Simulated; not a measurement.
# Bi4Os2O8Lu2, PBE +U: a self-consistent calculation at fixed positions

Program: an electronic-structure code (development build), plane waves with its own PAW datasets. The cell is a known structure type with other elements put in, at an estimated volume. It was generated, and needn't be a real material.

## Input

Lengths are in Å, energies in eV and positions fractional. Keys for the starting density, mixing and convergence are left out.

```yaml
crystal:
  lattice:
    - [3.59836137, 0.0, 8.8711452]
    - [0.0, 3.59836137, 0.0]
    - [3.59836137, 0.0, -8.8711452]
  symmetry: { detect: false, time_reversal: true }
  atoms:
    - { symbol: Bi, position: [0.1214, 0.5, 0.3786] }
    - { symbol: Bi, position: [0.6214, 0.5, 0.8786] }
    - { symbol: Bi, position: [0.3786, 0.5, 0.1214] }
    - { symbol: Bi, position: [0.8786, 0.5, 0.6214] }
    - { symbol: Os, position: [0.25, 0.0, 0.75], spin: 2.0 }
    - { symbol: Os, position: [0.75, 0.0, 0.25], spin: 2.0 }
    - { symbol: O, position: [0.18, 0.0, 0.32] }
    - { symbol: O, position: [0.68, 0.0, 0.82] }
    - { symbol: O, position: [0.43, 0.5, 0.57] }
    - { symbol: O, position: [0.93, 0.5, 0.07] }
    - { symbol: O, position: [0.32, 0.0, 0.18] }
    - { symbol: O, position: [0.82, 0.0, 0.68] }
    - { symbol: O, position: [0.07, 0.5, 0.93] }
    - { symbol: O, position: [0.57, 0.5, 0.43] }
    - { symbol: Lu, position: [0.0, 0.0, 0.0] }
    - { symbol: Lu, position: [0.5, 0.0, 0.5] }
kpoints:
  mp_grid: { grid: [3, 5, 3], shift: [0.5, 0.5, 0.5] }
magnetization:
  spin_polarized: true
scf:
  occupations: { method: fermi_dirac, width: 0.0928 }
  lower_state_search: "off"
hamiltonian:
  pseudopotentials: { kind: paw }
  xc: pbe
  hubbard:
    projectors: all-electron-ortho-atomic
    sites:
      - { l: d, u_eff: 1.97, site: 4 }
      - { l: d, u_eff: 1.97, site: 5 }
      - { l: p, u_eff: 0.0, site: 6 }
      - { l: p, u_eff: 0.0, site: 7 }
      - { l: p, u_eff: 0.0, site: 8 }
      - { l: p, u_eff: 0.0, site: 9 }
      - { l: p, u_eff: 0.0, site: 10 }
      - { l: p, u_eff: 0.0, site: 11 }
      - { l: p, u_eff: 0.0, site: 12 }
      - { l: p, u_eff: 0.0, site: 13 }
    v: [{ species: [Os, O], l: [d, p], v: 0.9, r_cut: 4.399 }]
basis:
  ecutwfc: 420
```

## Result

- Free energy: -106348.2145 eV per cell, -6646.7634 eV per atom (its zero depends on the PAW datasets)
- Energy extrapolated to zero smearing: -106348.1897 eV per cell
- Valence electrons: 190
- k-points at the start of the run: 23
- Spin: collinear
- Total spin moment of the cell: about 5.9 μB

Electrons near each atom are the smooth valence density's integral over a sphere (radii in Å: Bi 1.40, Os 1.40, O 0.95, Lu 1.40). The spheres may overlap, only waves up to 11 Å⁻¹ are summed, and the values aren't ionic charges. The spin moments are the program's own, from other spheres that don't overlap.

| Atom | Electrons | Spin moment, μB |
|---|---|---|
| Bi 1 | 13.16 | 0.02 |
| Bi 2 | 13.17 | 0.02 |
| Bi 3 | 13.16 | 0.02 |
| Bi 4 | 13.17 | 0.02 |
| Os 5 | 14.35 | 2.68 |
| Os 6 | 14.39 | 2.50 |
| O 7 | 5.90 | 0.03 |
| O 8 | 5.90 | 0.02 |
| O 9 | 5.90 | 0.02 |
| O 10 | 5.90 | 0.03 |
| O 11 | 5.90 | 0.03 |
| O 12 | 5.90 | 0.02 |
| O 13 | 5.90 | 0.02 |
| O 14 | 5.90 | 0.03 |
| Lu 15 | 23.54 | 0.00 |
| Lu 16 | 23.54 | 0.00 |

Long-wave Fourier components of the smooth valence density, as its integral over the cell times exp(-iG·r), in electrons:

| h k l | d, Å | Re | Im |
|---|---|---|---|
| 1 0 -1 | 8.871 | 44.6 | 0.00 |
| 0 0 1 | 6.669 | 0.00 | -0.03 |
| 1 0 0 | 6.669 | 0.00 | 0.03 |
| 1 0 -2 | 4.569 | 0.00 | -0.05 |
| 2 0 -1 | 4.569 | 0.00 | -0.04 |
| 2 0 -2 | 4.436 | 14.8 | 0.00 |
| 0 1 0 | 3.598 | 22.3 | 0.00 |
| 1 0 1 | 3.598 | 22.3 | 0.00 |
| 0 0 2 | 3.334 | 18.4 | 0.00 |
| 1 1 -1 | 3.334 | 18.4 | 0.00 |
| 1 -1 -1 | 3.334 | 18.4 | 0.00 |
| 2 0 0 | 3.334 | 18.4 | 0.00 |
| 0 1 -1 | 3.167 | 0.00 | 0.08 |
| 1 -1 0 | 3.167 | 0.00 | 0.03 |

This state isn't known to be the ground state.
